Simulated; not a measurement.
# CuEr, r2SCAN: a self-consistent calculation at fixed positions

Program: an electronic-structure code (development build), plane waves with its own PAW datasets. The cell is a known structure type with other elements put in, then strained and with its atoms displaced. It was generated, and needn't be a real material.

## Input

Lengths are in Å, energies in eV and positions fractional. Keys for the starting density, mixing and convergence are left out.

```yaml
crystal:
  lattice:
    - [3.301882, -0.000708, 0.002779]
    - [-0.000708, 3.311406, 0.003763]
    - [0.002779, 0.003763, 3.292613]
  atoms:
    - { symbol: Cu, position: [0.992749, 0.00889, 0.003063] }
    - { symbol: Er, position: [0.496165, 0.509446, 0.515984] }
kpoints:
  mp_grid: { grid: [5, 5, 6], shift: [0.5, 0.5, 0.5] }
magnetization:
  spin_polarized: false
scf:
  occupations: { method: fermi_dirac, width: 0.0648 }
  lower_state_search: standard
hamiltonian:
  pseudopotentials: { kind: paw }
  xc: r2scan
basis:
  ecutwfc: 500
```

## Result

- Free energy: -18728.1251 eV per cell, -9364.0625 eV per atom (its zero depends on the PAW datasets)
- Energy extrapolated to zero smearing: -18728.0349 eV per cell
- Valence electrons: 41
- k-points at the start of the run: 75
- Spin: not polarised

Electrons near each atom are the smooth valence density's integral over a sphere (radii in Å: Cu 1.40, Er 1.40). The spheres may overlap, only waves up to 11 Å⁻¹ are summed, and the values aren't ionic charges.

| Atom | Electrons |
|---|---|
| Cu 1 | 18.63 |
| Er 2 | 20.06 |

Long-wave Fourier components of the smooth valence density, as the integral over the cell of the density times exp(-iG·r), in electrons:

| h k l | d, Å | Re | Im |
|---|---|---|---|
| 0 1 0 | 3.311 | -0.18 | 0.06 |
| 1 0 0 | 3.302 | -0.19 | 0.32 |
| 0 0 1 | 3.293 | -0.11 | 1.25 |
| 1 -1 0 | 2.339 | 24.6 | 2.29 |
| 1 1 0 | 2.338 | 24.7 | -0.55 |
| 0 1 1 | 2.337 | 24.5 | -2.86 |
| 1 0 1 | 2.333 | 24.6 | -0.58 |
| 0 1 -1 | 2.332 | 24.6 | 0.03 |
| 1 0 -1 | 2.329 | 24.5 | 2.31 |
| 1 1 1 | 1.909 | 1.19 | 1.00 |
| 1 -1 -1 | 1.907 | 1.20 | -0.48 |
| 1 -1 1 | 1.906 | 1.08 | 1.06 |
| 1 1 -1 | 1.904 | 1.14 | -0.54 |
| 0 2 0 | 1.656 | 17.4 | -2.00 |

This state isn't known to be the ground state. Spin polarisation was switched off, and a magnetic state may lie much lower.
